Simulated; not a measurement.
# Ga2LuGe2B, r2SCAN: a self-consistent calculation at fixed positions

Program: an electronic-structure code (development build), plane waves with its own PAW datasets. The cell is a crystal's, with a point defect. It was generated, and needn't be a real material.

## Input

Lengths are in Å, energies in eV and positions fractional. Keys for the starting density, mixing and convergence are left out.

```yaml
crystal:
  lattice:
    - [4.341882, -0.035934, 0.031169]
    - [-2.202061, 3.83413, -0.003163]
    - [0.049563, 0.022807, 6.987101]
  atoms:
    - { symbol: Ga, position: [0.273226, 0.599172, 0.625196] }
    - { symbol: Ga, position: [0.688958, 0.388516, 0.350793] }
    - { symbol: Lu, position: [0.892429, 0.943735, 0.970153] }
    - { symbol: Ge, position: [0.326733, 0.673307, 0.29111] }
    - { symbol: Ge, position: [0.693675, 0.365799, 0.721107] }
    - { symbol: B, position: [0.874499, 0.886544, 0.440988] }
kpoints:
  mp_grid: { grid: [5, 5, 3], shift: [0.0, 0.0, 0.5] }
magnetization:
  spin_polarized: false
scf:
  occupations: { method: fermi_dirac }
  lower_state_search: "off"
hamiltonian:
  pseudopotentials: { kind: paw }
  xc: r2scan
basis:
  ecutwfc: 500
```

## Result

- Free energy: -31082.8840 eV per cell, -5180.4807 eV per atom (its zero depends on the PAW datasets)
- Energy extrapolated to zero smearing: -31082.8378 eV per cell
- Valence electrons: 82
- k-points at the start of the run: 38
- Spin: not polarised

Electrons near each atom are the smooth valence density's integral over a sphere (radii in Å: Ga 1.40, Lu 1.40, Ge 1.40, B 1.15). The spheres may overlap, only waves up to 11 Å⁻¹ are summed, and the values aren't ionic charges.

| Atom | Electrons |
|---|---|
| Ga 1 | 12.25 |
| Ga 2 | 12.37 |
| Lu 3 | 22.65 |
| Ge 4 | 13.21 |
| Ge 5 | 13.18 |
| B 6 | 2.45 |

Long-wave Fourier components of the smooth valence density, as its integral over the cell times exp(-iG·r), in electrons:

| h k l | d, Å | Re | Im |
|---|---|---|---|
| 0 0 1 | 6.986 | -1.18 | 2.39 |
| 0 1 0 | 3.816 | -8.99 | 8.77 |
| 1 -1 0 | 3.800 | 0.82 | 4.91 |
| 1 0 0 | 3.747 | 2.09 | 13.2 |
| 0 0 2 | 3.493 | -3.57 | 8.93 |
| 0 1 1 | 3.358 | 34.5 | 5.04 |
| 1 -1 1 | 3.351 | 25.4 | 7.26 |
| 0 1 -1 | 3.339 | 21.2 | 2.99 |
| 1 -1 -1 | 3.326 | 19.9 | 1.55 |
| 1 0 1 | 3.324 | 11.5 | 17.4 |
| 1 0 -1 | 3.281 | 23.7 | 6.87 |
| 0 1 2 | 2.585 | 26.4 | 13.0 |
| 1 -1 2 | 2.584 | 30.3 | 14.4 |
| 1 0 2 | 2.575 | 6.26 | 8.56 |

This state isn't known to be the ground state.
